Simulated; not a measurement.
# Si4Ir4Er4, PBE: a self-consistent calculation at fixed positions

Program: an electronic-structure code (development build), plane waves with its own PAW datasets. The cell is strained, with displaced atoms. It was generated, and needn't be a real material.

## Input

Lengths are in Å, energies in eV and positions fractional. Keys for the starting density, mixing and convergence are left out.

```yaml
crystal:
  lattice:
    - [7.007451, 0.046989, 0.114694]
    - [0.02902, 4.364925, -0.008627]
    - [0.126779, -0.015441, 7.473494]
  atoms:
    - { symbol: Si, position: [0.257037, 0.227424, 0.370703] }
    - { symbol: Si, position: [0.231943, 0.709386, 0.88703] }
    - { symbol: Si, position: [0.754925, 0.227617, 0.130633] }
    - { symbol: Si, position: [0.721871, 0.756188, 0.611575] }
    - { symbol: Ir, position: [0.142539, 0.232725, 0.089317] }
    - { symbol: Ir, position: [0.326955, 0.750472, 0.552609] }
    - { symbol: Ir, position: [0.642681, 0.25065, 0.435533] }
    - { symbol: Ir, position: [0.842359, 0.757486, 0.911614] }
    - { symbol: Er, position: [0.007259, 0.284266, 0.695339] }
    - { symbol: Er, position: [0.494061, 0.773836, 0.188838] }
    - { symbol: Er, position: [0.50722, 0.236036, 0.824203] }
    - { symbol: Er, position: [0.981668, 0.755685, 0.330327] }
kpoints:
  mp_grid: { grid: [3, 4, 3], shift: [0.5, 0.0, 0.5] }
magnetization:
  spin_polarized: false
scf:
  occupations: { method: fermi_dirac }
  lower_state_search: "off"
hamiltonian:
  pseudopotentials: { kind: paw }
  xc: pbe
basis:
  ecutwfc: 420
```

## Result

- Free energy: -98637.7109 eV per cell, -8219.8092 eV per atom (its zero depends on the PAW datasets)
- Energy extrapolated to zero smearing: -98636.5933 eV per cell
- Valence electrons: 172
- k-points at the start of the run: 19
- Spin: not polarised

Electrons near each atom are the smooth valence density's integral over a sphere (radii in Å: Si 1.40, Ir 1.40, Er 1.40). The spheres may overlap, only waves up to 11 Å⁻¹ are summed, and the values aren't ionic charges.

| Atom | Electrons |
|---|---|
| Si 1 | 3.68 |
| Si 2 | 3.37 |
| Si 3 | 3.48 |
| Si 4 | 3.52 |
| Ir 5 | 15.99 |
| Ir 6 | 15.90 |
| Ir 7 | 15.97 |
| Ir 8 | 15.91 |
| Er 9 | 20.08 |
| Er 10 | 20.11 |
| Er 11 | 20.04 |
| Er 12 | 20.10 |

Long-wave Fourier components of the smooth valence density, as its integral over the cell times exp(-iG·r), in electrons:

| h k l | d, Å | Re | Im |
|---|---|---|---|
| 0 0 1 | 7.470 | -2.58 | -1.04 |
| 1 0 0 | 7.004 | 0.94 | 0.78 |
| 1 0 1 | 5.197 | -4.03 | 4.03 |
| 1 0 -1 | 5.027 | 0.63 | -1.22 |
| 0 1 0 | 4.365 | 3.23 | 0.33 |
| 0 1 -1 | 3.776 | -29.6 | 1.75 |
| 0 1 1 | 3.761 | 36.9 | -10.0 |
| 0 0 2 | 3.735 | -14.8 | 6.57 |
| 1 1 0 | 3.727 | -6.42 | 1.45 |
| 1 -1 0 | 3.682 | -5.12 | -1.22 |
| 2 0 0 | 3.502 | 40.8 | -1.17 |
| 1 1 1 | 3.354 | -30.3 | -5.54 |
| 1 0 2 | 3.342 | -28.6 | -2.60 |
| 1 -1 1 | 3.331 | 28.1 | -0.26 |

This state isn't known to be the ground state.
